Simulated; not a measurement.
# Si8C7B, r2SCAN: a self-consistent calculation at fixed positions

Program: an electronic-structure code (development build), plane waves with its own PAW datasets. The cell is a crystal's, with a point defect. It was generated, and needn't be a real material.

## Input

Lengths are in Å, energies in eV and positions fractional. Keys for the starting density, mixing and convergence are left out.

```yaml
crystal:
  lattice:
    - [0.0, 4.41094127, 4.41094127]
    - [4.41094127, 0.0, 4.41094127]
    - [4.41094127, 4.41094127, 0.0]
  atoms:
    - { symbol: Si, position: [0.0, 0.0, 0.0] }
    - { symbol: Si, position: [0.0, 0.0, 0.5] }
    - { symbol: Si, position: [0.0, 0.5, 0.0] }
    - { symbol: Si, position: [0.024875923, 0.491708026, 0.491708026] }
    - { symbol: Si, position: [0.5, 0.0, 0.0] }
    - { symbol: Si, position: [0.491708026, 0.024875923, 0.491708026] }
    - { symbol: Si, position: [0.491708026, 0.491708026, 0.024875923] }
    - { symbol: Si, position: [0.491708026, 0.491708026, 0.491708026] }
    - { symbol: C, position: [0.125, 0.125, 0.125] }
    - { symbol: C, position: [0.125, 0.125, 0.625] }
    - { symbol: C, position: [0.125, 0.625, 0.125] }
    - { symbol: C, position: [0.125, 0.625, 0.625] }
    - { symbol: C, position: [0.625, 0.125, 0.125] }
    - { symbol: C, position: [0.625, 0.125, 0.625] }
    - { symbol: C, position: [0.625, 0.625, 0.125] }
    - { symbol: B, position: [0.625, 0.625, 0.625], spin: 1.0 }
kpoints:
  mp_grid: { grid: [4, 4, 4], shift: [0.0, 0.0, 0.0] }
magnetization:
  spin_polarized: true
scf:
  occupations: { method: fermi_dirac, width: 0.0107 }
hamiltonian:
  pseudopotentials: { kind: paw }
  xc: r2scan
basis:
  ecutwfc: 500
```

## Result

- Free energy: -7032.6957 eV per cell, -439.5435 eV per atom (its zero depends on the PAW datasets)
- Energy extrapolated to zero smearing: -7032.6949 eV per cell
- Valence electrons: 63
- k-points at the start of the run: 8
- Spin: collinear
- Total spin moment of the cell: about 0.2 μB

Electrons near each atom are the smooth valence density's integral over a sphere (radii in Å: Si 1.40, C 1.06, B 1.15). The spheres may overlap, only waves up to 11 Å⁻¹ are summed, and the values aren't ionic charges. The spin moments are the program's own, from other spheres that don't overlap.

| Atom | Electrons | Spin moment, μB |
|---|---|---|
| Si 1 | 4.34 | 0.00 |
| Si 2 | 4.34 | 0.00 |
| Si 3 | 4.34 | 0.00 |
| Si 4 | 4.45 | 0.00 |
| Si 5 | 4.34 | 0.00 |
| Si 6 | 4.45 | 0.00 |
| Si 7 | 4.45 | 0.00 |
| Si 8 | 4.45 | 0.00 |
| C 9 | 4.22 | 0.00 |
| C 10 | 4.25 | 0.01 |
| C 11 | 4.25 | 0.01 |
| C 12 | 4.25 | 0.01 |
| C 13 | 4.25 | 0.01 |
| C 14 | 4.25 | 0.01 |
| C 15 | 4.25 | 0.01 |
| B 16 | 3.18 | 0.06 |

Long-wave Fourier components of the smooth valence density, as its integral over the cell times exp(-iG·r), in electrons:

| h k l | d, Å | Re | Im |
|---|---|---|---|
| 0 0 1 | 5.093 | 0.58 | -1.39 |
| 0 1 0 | 5.093 | 0.58 | -1.39 |
| 1 0 0 | 5.093 | 0.58 | -1.39 |
| 1 1 1 | 5.093 | -0.58 | -1.39 |
| 0 1 1 | 4.411 | 0.00 | 1.74 |
| 1 0 1 | 4.411 | 0.00 | 1.74 |
| 1 1 0 | 4.411 | 0.00 | 1.74 |
| 0 1 -1 | 3.119 | -0.96 | 0.00 |
| 1 0 -1 | 3.119 | -0.96 | 0.00 |
| 1 1 2 | 3.119 | 0.96 | 0.00 |
| 1 2 1 | 3.119 | 0.96 | 0.00 |
| 1 -1 0 | 3.119 | -0.96 | 0.00 |
| 2 1 1 | 3.119 | 0.96 | 0.00 |
| 0 1 2 | 2.660 | -0.69 | -0.77 |

This state isn't known to be the ground state.
